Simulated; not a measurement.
# Ba2CuWO6, PBE: a self-consistent calculation at fixed positions

Program: an electronic-structure code (development build), plane waves with its own PAW datasets. The cell is a slab in vacuum. It was generated, and needn't be a real material.

## Input

Lengths are in Å, energies in eV and positions fractional. Keys for the starting density, mixing and convergence are left out.

```yaml
crystal:
  lattice:
    - [13.565189, 0.0, 0.0]
    - [0.033366, 5.415844, 0.0]
    - [0.0, 0.0, 14.18531]
  atoms:
    - { symbol: Ba, position: [0.848314, 0.144532, 0.032401] }
    - { symbol: Ba, position: [0.348079, 0.146225, 0.033352] }
    - { symbol: Cu, position: [0.102746, 0.142866, 0.032791] }
    - { symbol: W, position: [0.602061, 0.137758, 0.033792] }
    - { symbol: O, position: [0.516726, 0.920379, 0.094309] }
    - { symbol: O, position: [0.528412, 0.404104, 0.08841] }
    - { symbol: O, position: [0.025929, 0.874362, 0.085767] }
    - { symbol: O, position: [0.013942, 0.389984, 0.093844] }
    - { symbol: O, position: [0.33921, 0.641155, 0.018916] }
    - { symbol: O, position: [0.860087, 0.644676, 0.047222] }
kpoints:
  mp_grid: { grid: [2, 4, 1], shift: [0.5, 0.5, 0.0] }
magnetization:
  spin_polarized: false
scf:
  occupations: { method: fermi_dirac }
  lower_state_search: "off"
hamiltonian:
  pseudopotentials: { kind: paw }
  xc: pbe
basis:
  ecutwfc: 420
```

## Result

- Free energy: -32299.3018 eV per cell, -3229.9302 eV per atom (its zero depends on the PAW datasets)
- Energy extrapolated to zero smearing: -32299.0620 eV per cell
- Valence electrons: 89
- k-points at the start of the run: 4
- Spin: not polarised

Electrons near each atom are the smooth valence density's integral over a sphere (radii in Å: Ba 1.40, Cu 1.40, W 1.40, O 0.95). The spheres may overlap, only waves up to 11 Å⁻¹ are summed, and the values aren't ionic charges.

| Atom | Electrons |
|---|---|
| Ba 1 | 7.33 |
| Ba 2 | 7.32 |
| Cu 3 | 18.36 |
| W 4 | 12.50 |
| O 5 | 5.53 |
| O 6 | 5.47 |
| O 7 | 5.29 |
| O 8 | 5.29 |
| O 9 | 5.36 |
| O 10 | 5.32 |

Long-wave Fourier components of the smooth valence density, as its integral over the cell times exp(-iG·r), in electrons:

| h k l | d, Å | Re | Im |
|---|---|---|---|
| 0 0 1 | 14.185 | 81.5 | -26.1 |
| 1 0 0 | 13.565 | 4.97 | -3.55 |
| 1 0 1 | 9.804 | 5.16 | -5.42 |
| 1 0 -1 | 9.804 | 4.65 | -2.23 |
| 0 0 2 | 7.093 | 62.0 | -44.3 |
| 2 0 0 | 6.782 | 22.1 | -9.17 |
| 1 0 2 | 6.285 | 4.84 | -7.61 |
| 1 0 -2 | 6.285 | 4.51 | -1.35 |
| 2 0 1 | 6.119 | 14.3 | -20.2 |
| 2 0 -1 | 6.119 | 22.3 | 3.71 |
| 0 1 0 | 5.416 | 18.5 | -23.1 |
| 0 1 1 | 5.060 | 12.9 | -25.6 |
| 0 1 -1 | 5.060 | 22.4 | -18.3 |
| 1 1 0 | 5.040 | -0.21 | -4.97 |

This state isn't known to be the ground state.
